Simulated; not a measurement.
# O2RuV, PBE0: a self-consistent calculation at fixed positions

Program: an electronic-structure code (development build), plane waves with its own PAW datasets. The cell is a known structure type with other elements put in, at an estimated volume. It was generated, and needn't be a real material.

## Input

Lengths are in Å, energies in eV and positions fractional. Keys for the starting density, mixing and convergence are left out.

```yaml
crystal:
  lattice:
    - [2.57200511, 0.0, 0.0]
    - [1.28566495, 4.91013262, 0.0]
    - [1.28461704, -0.03141963, 2.97338881]
  atoms:
    - { symbol: O, position: [0.425, 0.23, 0.92], spin: 0.0 }
    - { symbol: O, position: [0.575, 0.77, 0.08], spin: 0.0 }
    - { symbol: Ru, position: [0.0, 0.5, 0.5], spin: 2.0 }
    - { symbol: V, position: [0.0, 0.0, 0.0], spin: 2.0 }
kpoints:
  mp_grid: { grid: [8, 4, 6], shift: [0, 0, 0] }
magnetization:
  spin_polarized: true
scf:
  occupations: { method: gaussian, width: 0.0692 }
hamiltonian:
  pseudopotentials: { kind: paw }
  xc: pbe0
basis:
  ecutwfc: 420
```

## Result

- Free energy: -9921.9887 eV per cell, -2480.4972 eV per atom (its zero depends on the PAW datasets)
- Energy extrapolated to zero smearing: -9921.9887 eV per cell
- Valence electrons: 41
- k-points at the start of the run: 100
- Spin: collinear
- Total spin moment of the cell: about -0.3 μB

Electrons near each atom are the smooth valence density's integral over a sphere (radii in Å: O 0.95, Ru 1.40, V 1.40). The spheres may overlap, only waves up to 11 Å⁻¹ are summed, and the values aren't ionic charges. The spin moments are the program's own, from other spheres that don't overlap.

| Atom | Electrons | Spin moment, μB |
|---|---|---|
| O 1 | 6.03 | 0.06 |
| O 2 | 6.03 | 0.06 |
| Ru 3 | 15.35 | 0.92 |
| V 4 | 15.03 | -1.04 |

Long-wave Fourier components of the smooth valence density, as its integral over the cell times exp(-iG·r), in electrons:

| h k l | d, Å | Re | Im |
|---|---|---|---|
| 0 1 0 | 4.910 | -0.98 | 0.00 |
| 0 0 1 | 2.973 | 6.34 | 0.00 |
| 0 1 -1 | 2.555 | 12.8 | 0.00 |
| 0 1 1 | 2.531 | 20.1 | 0.00 |
| 0 2 0 | 2.455 | 7.69 | 0.00 |
| 1 1 0 | 2.298 | -4.60 | 0.00 |
| 1 0 1 | 2.297 | -4.59 | 0.00 |
| 1 0 0 | 2.293 | 7.38 | 0.00 |
| 1 1 1 | 2.293 | 7.38 | 0.00 |
| 1 2 0 | 1.919 | 15.1 | 0.00 |
| 1 -1 1 | 1.918 | 15.1 | 0.00 |
| 1 -1 0 | 1.911 | 1.97 | 0.00 |
| 1 2 1 | 1.911 | 1.97 | 0.00 |
| 0 2 -1 | 1.903 | -5.61 | 0.00 |

This state isn't known to be the ground state. A hybrid can settle in a wrong state on a partly filled d or f shell, so these values are doubtful.
